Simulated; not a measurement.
# Zn2O8C8H8, r2SCAN: a self-consistent calculation at fixed positions

Program: an electronic-structure code (development build), plane waves with its own PAW datasets. The cell is strained, with displaced atoms. It was generated, and needn't be a real material.

## Input

Lengths are in Å, energies in eV and positions fractional. Keys for the starting density, mixing and convergence are left out.

```yaml
crystal:
  lattice:
    - [7.832781, 6.151194, -0.004288]
    - [3.883367, -3.033741, -0.020834]
    - [2.059309, -0.007564, -6.091411]
  atoms:
    - { symbol: Zn, position: [0.499584, 0.005928, 0.989225] }
    - { symbol: Zn, position: [0.995614, 0.008862, 0.003187] }
    - { symbol: O, position: [0.403267, 0.19615, 0.747309] }
    - { symbol: O, position: [0.903484, 0.196233, 0.756376] }
    - { symbol: O, position: [0.40678, 0.184629, 0.252601] }
    - { symbol: O, position: [0.900124, 0.190939, 0.244978] }
    - { symbol: C, position: [0.197102, 0.406929, 0.588361] }
    - { symbol: C, position: [0.697347, 0.411746, 0.593185] }
    - { symbol: C, position: [0.293867, 0.605663, 0.410174] }
    - { symbol: C, position: [0.788715, 0.606281, 0.407687] }
    - { symbol: H, position: [0.11282, 0.533611, 0.663383] }
    - { symbol: H, position: [0.611952, 0.545528, 0.671287] }
    - { symbol: H, position: [0.236302, 0.765053, 0.328384] }
    - { symbol: H, position: [0.731752, 0.774682, 0.332376] }
    - { symbol: H, position: [0.154704, 0.300846, 0.50814] }
    - { symbol: H, position: [0.651921, 0.300944, 0.49992] }
    - { symbol: H, position: [0.351182, 0.709006, 0.489231] }
    - { symbol: H, position: [0.853996, 0.693695, 0.497891] }
    - { symbol: C, position: [0.277435, 0.198112, 0.76118] }
    - { symbol: C, position: [0.772699, 0.198764, 0.753338] }
    - { symbol: C, position: [0.405759, 0.444932, 0.243618] }
    - { symbol: C, position: [0.902645, 0.459446, 0.246475] }
    - { symbol: O, position: [0.20568, 0.012553, 0.907988] }
    - { symbol: O, position: [0.701699, 0.013974, 0.902088] }
    - { symbol: O, position: [0.491272, 0.601099, 0.096054] }
    - { symbol: O, position: [0.990972, 0.589204, 0.094047] }
kpoints:
  mp_grid: { grid: [2, 4, 3], shift: [0.5, 0.5, 0.5] }
magnetization:
  spin_polarized: false
scf:
  occupations: { method: fermi_dirac, width: 0.0267 }
  lower_state_search: "off"
hamiltonian:
  pseudopotentials: { kind: paw }
  xc: r2scan
basis:
  ecutwfc: 500
```

## Result

- Free energy: -13339.2390 eV per cell, -513.0477 eV per atom (its zero depends on the PAW datasets)
- Energy extrapolated to zero smearing: -13339.2390 eV per cell
- Valence electrons: 112
- k-points at the start of the run: 12
- Spin: not polarised

Electrons near each atom are the smooth valence density's integral over a sphere (radii in Å: Zn 1.40, O 0.95, C 1.06, H 0.66). The spheres may overlap, only waves up to 11 Å⁻¹ are summed, and the values aren't ionic charges.

| Atom | Electrons |
|---|---|
| Zn 1 | 11.68 |
| Zn 2 | 11.66 |
| O 3 | 6.04 |
| O 4 | 5.93 |
| O 5 | 5.97 |
| O 6 | 5.90 |
| C 7 | 4.72 |
| C 8 | 4.69 |
| C 9 | 4.66 |
| C 10 | 4.68 |
| H 11 | 0.98 |
| H 12 | 0.92 |
| H 13 | 1.04 |
| H 14 | 1.03 |
| H 15 | 0.94 |
| H 16 | 0.82 |
| H 17 | 0.83 |
| H 18 | 0.77 |
| C 19 | 5.40 |
| C 20 | 5.19 |
| C 21 | 5.26 |
| C 22 | 5.20 |
| O 23 | 5.89 |
| O 24 | 5.90 |
| O 25 | 5.91 |
| O 26 | 5.94 |

Long-wave Fourier components of the smooth valence density, as its integral over the cell times exp(-iG·r), in electrons:

| h k l | d, Å | Re | Im |
|---|---|---|---|
| 1 0 0 | 9.469 | -0.55 | 0.50 |
| 0 0 1 | 6.085 | 23.7 | 0.41 |
| 1 0 1 | 5.668 | 0.50 | -0.42 |
| 2 0 0 | 4.735 | 12.6 | 20.8 |
| 1 0 -1 | 4.704 | 0.35 | 1.15 |
| 0 1 0 | 4.678 | 12.9 | -20.6 |
| 1 1 0 | 4.545 | -0.48 | -0.34 |
| 1 1 1 | 4.317 | -0.02 | -1.43 |
| 2 0 1 | 4.168 | 42.7 | -16.9 |
| 0 1 1 | 4.153 | 43.0 | 17.3 |
| 1 -1 0 | 3.914 | -0.62 | 0.34 |
| 2 1 1 | 3.736 | -9.59 | 0.10 |
| 2 1 0 | 3.691 | 22.1 | -0.09 |
| 1 -1 -1 | 3.438 | -0.35 | 1.27 |

This state isn't known to be the ground state.
